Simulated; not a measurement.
# Se, a composed functional: a self-consistent calculation at fixed positions

Program: an electronic-structure code (development build), plane waves with its own PAW datasets. The system is an isolated atom, molecule or cluster in a periodic box.

## Input

Lengths are in Å, energies in eV and positions fractional. Keys for the starting density, mixing and convergence are left out.

```yaml
crystal:
  lattice:
    - [10.998977, 0.0, 0.0]
    - [0.0, 10.998977, 0.0]
    - [0.0, 0.0, 10.998977]
  atoms:
    - { symbol: Se, position: [0.5, 0.5, 0.5], spin: 2.0 }
kpoints:
  mp_grid: { grid: [1, 1, 1], shift: [0.0, 0.0, 0.0] }
magnetization:
  spin_polarized: true
scf:
  occupations: { method: gaussian, width: 0.0266 }
hamiltonian:
  pseudopotentials: { kind: paw }
  xc: { exchange: rpbe, correlation: lda }
basis:
  ecutwfc: 420
```

## Result

- Free energy: -5511.6906 eV per cell, -5511.6906 eV per atom (its zero depends on the PAW datasets)
- Energy extrapolated to zero smearing: -5511.6906 eV per cell
- Valence electrons: 16
- k-points at the start of the run: 1 (the crystal's symmetry wasn't imposed)
- Spin: collinear
- Total spin moment of the cell: about 2.0 μB

Electrons near each atom are the smooth valence density's integral over a sphere (radii in Å: Se 1.40). The spheres may overlap, only waves up to 11 Å⁻¹ are summed, and the values aren't ionic charges. The spin moments are the program's own, from other spheres that don't overlap.

| Atom | Electrons | Spin moment, μB |
|---|---|---|
| Se 1 | 14.46 | 2.00 |

Long-wave Fourier components of the smooth valence density, as its integral over the cell times exp(-iG·r), in electrons:

| h k l | d, Å | Re | Im |
|---|---|---|---|
| 0 0 1 | 10.999 | -15.4 | 0.00 |
| 0 1 0 | 10.999 | -15.4 | 0.00 |
| 1 0 0 | 10.999 | -15.4 | 0.00 |
| 0 1 1 | 7.777 | 14.8 | 0.00 |
| 0 1 -1 | 7.777 | 15.0 | 0.00 |
| 1 0 1 | 7.777 | 14.9 | 0.00 |
| 1 0 -1 | 7.777 | 14.9 | 0.00 |
| 1 1 0 | 7.777 | 14.9 | 0.00 |
| 1 -1 0 | 7.777 | 14.9 | 0.00 |
| 1 1 1 | 6.350 | -14.4 | 0.00 |
| 1 1 -1 | 6.350 | -14.5 | 0.00 |
| 1 -1 1 | 6.350 | -14.5 | 0.00 |
| 1 -1 -1 | 6.350 | -14.2 | 0.00 |
| 0 0 2 | 5.500 | 13.9 | 0.00 |

This state isn't known to be the ground state.
